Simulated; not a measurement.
# KHoSe2, PBE: a self-consistent calculation at fixed positions

Program: an electronic-structure code (development build), plane waves with its own PAW datasets. The cell is a known structure type with other elements put in, then strained and with its atoms displaced. It was generated, and needn't be a real material.

## Input

Lengths are in Å, energies in eV and positions fractional. Keys for the starting density, mixing and convergence are left out.

```yaml
crystal:
  lattice:
    - [4.253043, 0.009531, 0.001141]
    - [-2.118268, 3.695182, 0.006731]
    - [-2.121694, 1.243885, 7.755848]
  atoms:
    - { symbol: K, position: [0.89919, 0.014483, 0.034248] }
    - { symbol: Ho, position: [0.372403, 0.505861, 0.439967] }
    - { symbol: Se, position: [0.164245, 0.744052, 0.701044] }
    - { symbol: Se, position: [0.739832, 0.147067, 0.319428] }
kpoints:
  mp_grid: { grid: [5, 5, 3], shift: [0.5, 0.5, 0.0] }
magnetization:
  spin_polarized: false
scf:
  occupations: { method: fermi_dirac }
  lower_state_search: "off"
hamiltonian:
  pseudopotentials: { kind: paw }
  xc: pbe
basis:
  ecutwfc: 420
```

## Result

- Free energy: -23797.1704 eV per cell, -5949.2926 eV per atom (its zero depends on the PAW datasets)
- Energy extrapolated to zero smearing: -23796.8173 eV per cell
- Valence electrons: 62
- k-points at the start of the run: 38
- Spin: not polarised

Electrons near each atom are the smooth valence density's integral over a sphere (radii in Å: K 1.40, Ho 1.40, Se 1.40). The spheres may overlap, only waves up to 11 Å⁻¹ are summed, and the values aren't ionic charges.

| Atom | Electrons |
|---|---|
| K 1 | 7.85 |
| Ho 2 | 19.12 |
| Se 3 | 14.88 |
| Se 4 | 15.40 |

Long-wave Fourier components of the smooth valence density, as its integral over the cell times exp(-iG·r), in electrons:

| h k l | d, Å | Re | Im |
|---|---|---|---|
| 0 0 1 | 7.754 | -21.1 | -7.99 |
| 0 0 2 | 3.877 | -1.55 | 10.6 |
| 0 1 0 | 3.652 | -2.35 | 2.44 |
| 1 0 0 | 3.650 | -0.30 | -5.66 |
| 1 -1 -1 | 3.636 | -14.3 | -2.23 |
| 0 1 1 | 3.530 | -3.53 | -3.36 |
| 1 0 -1 | 3.519 | -4.87 | 1.96 |
| 1 -1 0 | 3.507 | -6.32 | 15.8 |
| 1 0 1 | 3.122 | 28.0 | 19.3 |
| 0 1 -1 | 3.116 | 33.9 | 2.01 |
| 1 -1 -2 | 3.112 | 37.9 | 7.83 |
| 0 1 2 | 2.901 | 3.09 | -9.18 |
| 1 0 -2 | 2.890 | -1.45 | 7.86 |
| 1 -1 1 | 2.884 | 16.5 | -11.8 |

This state isn't known to be the ground state.
